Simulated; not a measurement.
# Ge4Tl2Fe2, r2SCAN: a self-consistent calculation at fixed positions

Program: an electronic-structure code (development build), plane waves with its own PAW datasets. The cell is a known structure type with other elements put in, at an estimated volume. It was generated, and needn't be a real material.

## Input

Lengths are in Å, energies in eV and positions fractional. Keys for the starting density, mixing and convergence are left out.

```yaml
crystal:
  lattice:
    - [0.0, 5.166129, 0.0]
    - [5.633339, -2.583064, 0.0]
    - [3.158246, 0.0, -5.898759]
  atoms:
    - { symbol: Ge, position: [0.5357, 0.0714, 0.7101] }
    - { symbol: Ge, position: [0.4643, 0.9286, 0.2899] }
    - { symbol: Tl, position: [0.1752, 0.3504, 0.3686] }
    - { symbol: Tl, position: [0.8248, 0.6496, 0.6314] }
    - { symbol: Fe, position: [0.2493, 0.0, 0.0] }
    - { symbol: Fe, position: [0.7507, 0.0, 0.0] }
    - { symbol: Ge, position: [0.1783, 0.3566, 0.9093] }
    - { symbol: Ge, position: [0.8217, 0.6434, 0.0907] }
kpoints:
  mp_grid: { grid: [4, 4, 3], shift: [0.0, 0.5, 0.5] }
magnetization:
  spin_polarized: false
scf:
  occupations: { method: fermi_dirac }
  lower_state_search: "off"
hamiltonian:
  pseudopotentials: { kind: paw }
  xc: r2scan
basis:
  ecutwfc: 500
```

## Result

- Free energy: -49095.1279 eV per cell, -6136.8910 eV per atom (its zero depends on the PAW datasets)
- Energy extrapolated to zero smearing: -49095.0390 eV per cell
- Valence electrons: 114
- k-points at the start of the run: 16
- Spin: not polarised

Electrons near each atom are the smooth valence density's integral over a sphere (radii in Å: Ge 1.40, Tl 1.40, Fe 1.40). The spheres may overlap, only waves up to 11 Å⁻¹ are summed, and the values aren't ionic charges.

| Atom | Electrons |
|---|---|
| Ge 1 | 13.07 |
| Ge 2 | 13.07 |
| Tl 3 | 11.24 |
| Tl 4 | 11.24 |
| Fe 5 | 16.38 |
| Fe 6 | 16.38 |
| Ge 7 | 13.09 |
| Ge 8 | 13.09 |

Long-wave Fourier components of the smooth valence density, as its integral over the cell times exp(-iG·r), in electrons:

| h k l | d, Å | Re | Im |
|---|---|---|---|
| 0 0 1 | 5.899 | 29.4 | 0.00 |
| 0 1 1 | 5.195 | 26.8 | 0.00 |
| 0 1 0 | 4.966 | 23.1 | 0.00 |
| 1 0 0 | 4.583 | -3.72 | 0.00 |
| 1 -1 0 | 4.583 | -3.72 | 0.00 |
| 1 0 1 | 4.075 | 2.52 | 0.00 |
| 1 -1 -1 | 4.075 | 2.52 | 0.00 |
| 0 1 2 | 3.314 | 26.2 | 0.00 |
| 1 -1 1 | 3.289 | 12.2 | 0.00 |
| 1 0 -1 | 3.289 | 12.2 | 0.00 |
| 0 1 -1 | 3.139 | 6.45 | 0.00 |
| 1 1 1 | 3.028 | -15.0 | 0.00 |
| 1 -2 -1 | 3.028 | -15.0 | 0.00 |
| 0 0 2 | 2.949 | 12.9 | 0.00 |

This state isn't known to be the ground state.
